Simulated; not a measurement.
# C6N2Br2, a composed functional: a self-consistent calculation at fixed positions

Program: an electronic-structure code (development build), plane waves with its own PAW datasets. The cell is strained, with displaced atoms. It was generated, and needn't be a real material.

## Input

Lengths are in Å, energies in eV and positions fractional. Keys for the starting density, mixing and convergence are left out.

```yaml
crystal:
  lattice:
    - [5.061161, 0.161745, 0.015207]
    - [0.195979, 6.005244, 0.005044]
    - [-0.59736, -0.014636, 6.375778]
  atoms:
    - { symbol: C, position: [0.034223, 0.241257, 0.734018] }
    - { symbol: C, position: [0.957884, 0.760148, 0.265476] }
    - { symbol: C, position: [0.900882, 0.271726, 0.877196] }
    - { symbol: C, position: [0.09125, 0.75067, 0.115371] }
    - { symbol: C, position: [0.700124, 0.257995, 0.023597] }
    - { symbol: C, position: [0.288001, 0.738919, 0.966353] }
    - { symbol: "N", position: [0.578123, 0.24911, 0.171072] }
    - { symbol: "N", position: [0.436779, 0.74318, 0.827685] }
    - { symbol: Br, position: [0.248283, 0.246013, 0.522675] }
    - { symbol: Br, position: [0.744292, 0.746689, 0.464535] }
kpoints:
  mp_grid: { grid: [4, 3, 3], shift: [0.0, 0.5, 0.0] }
magnetization:
  spin_polarized: false
scf:
  occupations: { method: fermi_dirac }
  lower_state_search: "off"
hamiltonian:
  pseudopotentials: { kind: paw }
  xc: { exchange: b88, correlation: pbe }
basis:
  ecutwfc: 420
```

## Result

- Free energy: -7861.3046 eV per cell, -786.1305 eV per atom (its zero depends on the PAW datasets)
- Energy extrapolated to zero smearing: -7861.3046 eV per cell
- Valence electrons: 48
- k-points at the start of the run: 19
- Spin: not polarised

Electrons near each atom are the smooth valence density's integral over a sphere (radii in Å: C 1.06, N 1.02, Br 1.40). The spheres may overlap, only waves up to 11 Å⁻¹ are summed, and the values aren't ionic charges.

| Atom | Electrons |
|---|---|
| C 1 | 4.45 |
| C 2 | 4.45 |
| C 3 | 4.63 |
| C 4 | 4.57 |
| C 5 | 4.79 |
| C 6 | 4.67 |
| N 7 | 5.20 |
| N 8 | 5.11 |
| Br 9 | 6.22 |
| Br 10 | 6.32 |

Long-wave Fourier components of the smooth valence density, as the integral over the cell of the density times exp(-iG·r), in electrons:

| h k l | d, Å | Re | Im |
|---|---|---|---|
| 0 0 1 | 6.378 | 4.47 | -0.10 |
| 0 1 0 | 5.996 | -0.59 | 0.02 |
| 1 0 0 | 5.033 | 1.96 | 0.59 |
| 0 1 1 | 4.371 | 2.63 | -0.36 |
| 0 1 -1 | 4.365 | -4.13 | 0.63 |
| 1 0 -1 | 4.136 | -6.54 | 0.31 |
| 1 1 0 | 3.983 | 2.69 | -0.36 |
| 1 0 1 | 3.788 | 2.61 | 0.17 |
| 1 -1 0 | 3.738 | -2.39 | -0.18 |
| 1 1 -1 | 3.491 | 1.01 | 0.22 |
| 1 -1 -1 | 3.325 | -1.04 | 0.12 |
| 1 1 1 | 3.276 | 27.8 | 0.76 |
| 0 0 2 | 3.189 | 1.67 | 0.69 |
| 1 -1 1 | 3.134 | -26.5 | -0.72 |

This state isn't known to be the ground state.
